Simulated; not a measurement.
# Cu2Mn2S4, r2SCAN +U: a self-consistent calculation at fixed positions

Program: an electronic-structure code (development build), plane waves with its own PAW datasets. The cell is a known structure type with other elements put in, at an estimated volume. It was generated, and needn't be a real material.

## Input

Lengths are in Å, energies in eV and positions fractional. Keys for the starting density, mixing and convergence are left out.

```yaml
crystal:
  lattice:
    - [0.0, 5.25277848, 0.0]
    - [5.25277848, 0.0, 0.0]
    - [2.62638924, 2.62638924, -5.16255899]
  atoms:
    - { symbol: Cu, position: [0.0, 0.0, 0.0] }
    - { symbol: Cu, position: [0.75, 0.25, 0.5] }
    - { symbol: Mn, position: [0.5, 0.5, 0.0] }
    - { symbol: Mn, position: [0.25, 0.75, 0.5] }
    - { symbol: S, position: [0.375, 0.395, 0.75] }
    - { symbol: S, position: [0.605, 0.125, 0.25] }
    - { symbol: S, position: [0.875, 0.855, 0.75] }
    - { symbol: S, position: [0.145, 0.625, 0.25] }
kpoints:
  mp_grid: { grid: [4, 4, 4], shift: [0.0, 0.0, 0.5] }
magnetization:
  spin_polarized: true
scf:
  occupations: { method: cold, width: 0.0162 }
hamiltonian:
  pseudopotentials: { kind: paw }
  xc: r2scan
  hubbard:
    projectors: all-electron-ortho-atomic
    sites: [{ species: Cu, l: d, u_eff: 4.5 }]
basis:
  ecutwfc: 500
```

## Result

- Free energy: -24697.5995 eV per cell, -3087.1999 eV per atom (its zero depends on the PAW datasets)
- Energy extrapolated to zero smearing: -24697.5996 eV per cell
- Valence electrons: 92
- k-points at the start of the run: 11
- Spin: collinear
- Total spin moment of the cell: about 8.0 μB

Electrons near each atom are the smooth valence density's integral over a sphere (radii in Å: Cu 1.40, Mn 1.40, S 1.32). The spheres may overlap, only waves up to 11 Å⁻¹ are summed, and the values aren't ionic charges. The spin moments are the program's own, from other spheres that don't overlap.

| Atom | Electrons | Spin moment, μB |
|---|---|---|
| Cu 1 | 18.71 | 0.00 |
| Cu 2 | 18.71 | 0.00 |
| Mn 3 | 14.84 | 3.47 |
| Mn 4 | 14.84 | 3.47 |
| S 5 | 5.60 | -0.02 |
| S 6 | 5.60 | -0.02 |
| S 7 | 5.60 | -0.02 |
| S 8 | 5.60 | -0.02 |

Long-wave Fourier components of the smooth valence density, as its integral over the cell times exp(-iG·r), in electrons:

| h k l | d, Å | Re | Im |
|---|---|---|---|
| 0 1 0 | 4.682 | 3.54 | -3.54 |
| 0 1 1 | 4.682 | 3.54 | 3.54 |
| 1 0 0 | 4.682 | 3.54 | 3.54 |
| 1 0 1 | 4.682 | 3.54 | -3.54 |
| 1 1 0 | 3.015 | 49.9 | 10.5 |
| 1 1 2 | 3.015 | 49.9 | -10.5 |
| 1 -1 1 | 3.015 | 49.9 | 10.5 |
| 1 -1 -1 | 3.015 | 49.9 | -10.5 |
| 0 1 2 | 2.879 | 4.76 | -4.76 |
| 0 1 -1 | 2.879 | 4.76 | 4.76 |
| 1 0 2 | 2.879 | 4.76 | 4.76 |
| 1 0 -1 | 2.879 | 4.76 | -4.76 |
| 0 2 1 | 2.626 | 38.4 | 0.00 |
| 2 0 1 | 2.626 | 38.4 | 0.00 |

This state isn't known to be the ground state.
